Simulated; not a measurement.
# Rb2H2, PBE: a self-consistent calculation at fixed positions

Program: an electronic-structure code (development build), plane waves with its own PAW datasets. The cell is strained, with displaced atoms. It was generated, and needn't be a real material.

## Input

Lengths are in Å, energies in eV and positions fractional. Keys for the starting density, mixing and convergence are left out.

```yaml
crystal:
  lattice:
    - [-3.130296, 5.799551, 3.169281]
    - [2.905159, 0.032928, 2.878289]
    - [3.06563, 2.931214, -0.127542]
  atoms:
    - { symbol: Rb, position: [0.010534, 0.0475, 0.013607] }
    - { symbol: Rb, position: [0.514655, 0.457672, 0.045662] }
    - { symbol: H, position: [0.272324, 0.849668, 0.402174] }
    - { symbol: H, position: [0.781159, 0.180804, 0.443665] }
kpoints:
  mp_grid: { grid: [3, 5, 5], shift: [0.5, 0.0, 0.5] }
magnetization:
  spin_polarized: false
scf:
  occupations: { method: fermi_dirac }
  lower_state_search: "off"
hamiltonian:
  pseudopotentials: { kind: paw }
  xc: pbe
basis:
  ecutwfc: 420
```

## Result

- Free energy: -6566.7731 eV per cell, -1641.6933 eV per atom (its zero depends on the PAW datasets)
- Energy extrapolated to zero smearing: -6566.7731 eV per cell
- Valence electrons: 20
- k-points at the start of the run: 38
- Spin: not polarised

Electrons near each atom are the smooth valence density's integral over a sphere (radii in Å: Rb 1.40, H 0.66). The spheres may overlap, only waves up to 11 Å⁻¹ are summed, and the values aren't ionic charges.

| Atom | Electrons |
|---|---|
| Rb 1 | 7.48 |
| Rb 2 | 7.47 |
| H 3 | 0.61 |
| H 4 | 0.61 |

Long-wave Fourier components of the smooth valence density, as its integral over the cell times exp(-iG·r), in electrons:

| h k l | d, Å | Re | Im |
|---|---|---|---|
| 1 0 0 | 7.069 | 0.08 | 0.18 |
| 0 1 1 | 3.571 | -1.07 | -2.05 |
| 1 0 1 | 3.566 | 0.00 | 1.02 |
| 0 0 1 | 3.558 | 8.14 | -2.72 |
| 2 0 0 | 3.535 | 8.03 | -0.95 |
| 0 1 0 | 3.520 | 0.94 | -2.86 |
| 1 1 1 | 3.370 | 7.37 | -2.99 |
| 1 -1 0 | 3.320 | 7.43 | -0.44 |
| 1 -1 -1 | 3.032 | 9.67 | 0.17 |
| 1 1 0 | 3.006 | 9.55 | -1.19 |
| 2 0 1 | 2.907 | 9.15 | -2.45 |
| 1 0 -1 | 2.895 | 0.20 | -0.81 |
| 2 1 1 | 2.695 | 0.10 | -1.00 |
| 2 -1 0 | 2.665 | -0.46 | 2.29 |

This state isn't known to be the ground state.
